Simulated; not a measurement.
# TaSe2Sn, Hartree-Fock: a self-consistent calculation at fixed positions

Program: an electronic-structure code (development build), plane waves with its own PAW datasets. The cell is a known structure type with other elements put in, at an estimated volume. It was generated, and needn't be a real material.

## Input

Lengths are in Å, energies in eV and positions fractional. Keys for the starting density, mixing and convergence are left out.

```yaml
crystal:
  lattice:
    - [3.337089, 0.0, 0.0]
    - [-1.668544, 2.890006, 0.0]
    - [0.0, 0.0, 9.070284]
  atoms:
    - { symbol: Ta, position: [0.3333, 0.6667, 0.5] }
    - { symbol: Se, position: [0.0, 0.0, 0.31] }
    - { symbol: Se, position: [0.0, 0.0, 0.69] }
    - { symbol: Sn, position: [0.0, 0.0, 0.0] }
kpoints:
  mp_grid: { grid: [4, 4, 1], shift: [0, 0, 0] }
magnetization:
  spin_polarized: false
scf:
  occupations: { method: fermi_dirac }
hamiltonian:
  pseudopotentials: { kind: paw }
  xc: hf
basis:
  ecutwfc: 420
```

## Result

The hybrid ran on the mesh above. Its free energy and density were then corrected to a 6×6×2 mesh, by adding the change that a PBE run showed between the two meshes.

- Free energy: -26630.7689 eV per cell, -6657.6922 eV per atom (its zero depends on the PAW datasets)
- Valence electrons: 59
- k-points at the start of the run: 7
- Spin: not polarised

Electrons near each atom are the smooth valence density's integral over a sphere (radii in Å: Ta 1.40, Se 1.40, Sn 1.40). The spheres may overlap, only waves up to 11 Å⁻¹ are summed, and the values aren't ionic charges.

| Atom | Electrons |
|---|---|
| Ta 1 | 11.17 |
| Se 2 | 15.38 |
| Se 3 | 15.38 |
| Sn 4 | 12.01 |

Long-wave Fourier components of the smooth valence density, as the integral over the cell of the density times exp(-iG·r), in electrons:

| h k l | d, Å | Re | Im |
|---|---|---|---|
| 0 0 1 | 9.070 | -10.2 | 0.00 |
| 0 0 2 | 4.535 | 0.45 | 0.00 |
| 0 0 3 | 3.023 | 21.7 | 0.00 |
| 0 1 0 | 2.890 | 26.0 | 5.33 |
| 1 0 0 | 2.890 | 26.0 | -5.33 |
| 1 -1 0 | 2.890 | 26.0 | 5.32 |
| 0 1 1 | 2.754 | 2.81 | -4.90 |
| 0 1 -1 | 2.754 | 2.81 | -4.90 |
| 1 0 1 | 2.754 | 2.81 | 4.90 |
| 1 0 -1 | 2.754 | 2.81 | 4.90 |
| 1 -1 1 | 2.754 | 2.82 | -4.89 |
| 1 -1 -1 | 2.754 | 2.82 | -4.89 |
| 0 1 2 | 2.437 | -9.42 | 4.10 |
| 0 1 -2 | 2.437 | -9.42 | 4.10 |

This state isn't known to be the ground state.
